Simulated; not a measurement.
# Sr4Sn2S8, PBE: a self-consistent calculation at fixed positions

Program: an electronic-structure code (development build), plane waves with its own PAW datasets. The cell is a slab in vacuum. It was generated, and needn't be a real material.

## Input

Lengths are in Å, energies in eV and positions fractional. Keys for the starting density, mixing and convergence are left out.

```yaml
crystal:
  lattice:
    - [7.00394, 0.0, 0.0]
    - [0.00669, 9.647322, 0.0]
    - [0.0, 0.0, 16.092967]
  atoms:
    - { symbol: Sr, position: [0.240419, 0.996248, 0.018856] }
    - { symbol: Sr, position: [0.226998, 0.508749, 0.016145] }
    - { symbol: Sr, position: [0.203673, 0.740383, 0.2154] }
    - { symbol: Sr, position: [0.705879, 0.252806, 0.13839] }
    - { symbol: Sn, position: [0.70692, 0.75182, 0.164693] }
    - { symbol: Sn, position: [0.207681, 0.264896, 0.189082] }
    - { symbol: S, position: [0.9057, 0.947451, 0.167397] }
    - { symbol: S, position: [0.405722, 0.052943, 0.191779] }
    - { symbol: S, position: [0.902865, 0.552199, 0.161176] }
    - { symbol: S, position: [0.394886, 0.459058, 0.196836] }
    - { symbol: S, position: [0.47536, 0.75494, 0.056828] }
    - { symbol: S, position: [0.97295, 0.25169, 0.290526] }
    - { symbol: S, position: [0.557566, 0.747074, 0.284545] }
    - { symbol: S, position: [0.04074, 0.255802, 0.068865] }
kpoints:
  mp_grid: { grid: [3, 2, 1], shift: [0.5, 0.5, 0.0] }
magnetization:
  spin_polarized: false
scf:
  occupations: { method: fermi_dirac }
  lower_state_search: "off"
hamiltonian:
  pseudopotentials: { kind: paw }
  xc: pbe
basis:
  ecutwfc: 420
```

## Result

- Free energy: -33453.6000 eV per cell, -2389.5429 eV per atom (its zero depends on the PAW datasets)
- Energy extrapolated to zero smearing: -33453.5446 eV per cell
- Valence electrons: 116
- k-points at the start of the run: 3
- Spin: not polarised

Electrons near each atom are the smooth valence density's integral over a sphere (radii in Å: Sr 1.40, Sn 1.40, S 1.32). The spheres may overlap, only waves up to 11 Å⁻¹ are summed, and the values aren't ionic charges.

| Atom | Electrons |
|---|---|
| Sr 1 | 7.99 |
| Sr 2 | 7.98 |
| Sr 3 | 8.06 |
| Sr 4 | 8.07 |
| Sn 5 | 12.65 |
| Sn 6 | 12.64 |
| S 7 | 5.31 |
| S 8 | 5.26 |
| S 9 | 5.34 |
| S 10 | 5.37 |
| S 11 | 5.38 |
| S 12 | 5.25 |
| S 13 | 5.46 |
| S 14 | 5.57 |

Long-wave Fourier components of the smooth valence density, as its integral over the cell times exp(-iG·r), in electrons:

| h k l | d, Å | Re | Im |
|---|---|---|---|
| 0 0 1 | 16.093 | 57.1 | -80.7 |
| 0 1 0 | 9.647 | -2.03 | 1.09 |
| 0 1 1 | 8.274 | 0.11 | 1.65 |
| 0 1 -1 | 8.274 | -1.35 | -1.70 |
| 0 0 2 | 8.046 | -23.3 | -55.6 |
| 1 0 0 | 7.004 | 2.00 | -15.5 |
| 1 0 1 | 6.422 | -1.75 | -13.3 |
| 1 0 -1 | 6.422 | 4.34 | -11.4 |
| 0 1 2 | 6.179 | 0.05 | -0.46 |
| 0 1 -2 | 6.179 | 2.38 | -1.88 |
| 1 1 0 | 5.670 | -13.6 | -14.7 |
| 1 -1 0 | 5.666 | 10.8 | 17.9 |
| 0 0 3 | 5.364 | -26.6 | 3.65 |
| 1 1 1 | 5.348 | -14.5 | 6.73 |

This state isn't known to be the ground state.
